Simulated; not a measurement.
# Cu2Ga2Se4, LDA with spin-orbit coupling: a self-consistent calculation at fixed positions

Program: an electronic-structure code (development build), plane waves with its own PAW datasets. The cell is strained, with displaced atoms. It was generated, and needn't be a real material.

## Input

Lengths are in Å, energies in eV and positions fractional. Keys for the starting density, mixing and convergence are left out.

```yaml
crystal:
  lattice:
    - [-0.014365, 5.688336, 0.019391]
    - [5.636435, -0.014365, 0.013337]
    - [2.79795, 2.817961, -5.492176]
  atoms:
    - { symbol: Cu, position: [0.005284, 0.015521, 0.993057] }
    - { symbol: Cu, position: [0.774961, 0.286949, 0.481994] }
    - { symbol: Ga, position: [0.503574, 0.45501, 0.005832] }
    - { symbol: Ga, position: [0.224992, 0.731357, 0.512423] }
    - { symbol: Se, position: [0.431315, 0.378313, 0.722902] }
    - { symbol: Se, position: [0.665648, 0.109406, 0.250046] }
    - { symbol: Se, position: [0.902438, 0.910279, 0.733465] }
    - { symbol: Se, position: [0.121726, 0.626133, 0.267489] }
kpoints:
  mp_grid: { grid: [4, 4, 3], shift: [0.5, 0.5, 0.0] }
magnetization:
  noncollinear: true
  spin_orbit: true
scf:
  occupations: { method: methfessel_paxton, width: 0.0424 }
hamiltonian:
  pseudopotentials: { kind: paw_fr }
  xc: lda
basis:
  ecutwfc: 420
```

## Result

- Free energy: -42062.4234 eV per cell, -5257.8029 eV per atom (its zero depends on the PAW datasets)
- Energy extrapolated to zero smearing: -42062.4234 eV per cell
- Valence electrons: 128
- k-points at the start of the run: 24
- Spin: spinor wavefunctions, with every site's spin moment under 0.01 μB

Electrons near each atom are the smooth valence density's integral over a sphere (radii in Å: Cu 1.40, Ga 1.40, Se 1.40). The spheres may overlap, only waves up to 11 Å⁻¹ are summed, and the values aren't ionic charges.

| Atom | Electrons |
|---|---|
| Cu 1 | 18.70 |
| Cu 2 | 18.94 |
| Ga 3 | 12.01 |
| Ga 4 | 12.17 |
| Se 5 | 15.25 |
| Se 6 | 15.14 |
| Se 7 | 15.10 |
| Se 8 | 15.25 |

Long-wave Fourier components of the smooth valence density, as its integral over the cell times exp(-iG·r), in electrons:

| h k l | d, Å | Re | Im |
|---|---|---|---|
| 0 0 1 | 5.508 | -5.25 | -0.92 |
| 1 0 0 | 5.069 | 12.2 | 10.2 |
| 1 0 1 | 5.040 | 4.51 | -8.02 |
| 0 1 0 | 5.027 | 3.86 | -11.5 |
| 0 1 1 | 5.008 | 13.4 | 2.85 |
| 1 -1 0 | 4.014 | -0.37 | -3.18 |
| 1 1 1 | 3.994 | 1.07 | 6.25 |
| 1 -1 -1 | 3.246 | 40.0 | -45.1 |
| 1 1 0 | 3.246 | 57.2 | 41.1 |
| 1 -1 1 | 3.242 | 53.0 | 45.6 |
| 1 1 2 | 3.221 | 41.7 | -45.2 |
| 1 0 -1 | 3.095 | -0.81 | -2.36 |
| 0 1 -1 | 3.084 | 11.5 | -0.84 |
| 1 0 2 | 3.076 | 4.58 | 6.57 |

This state isn't known to be the ground state.
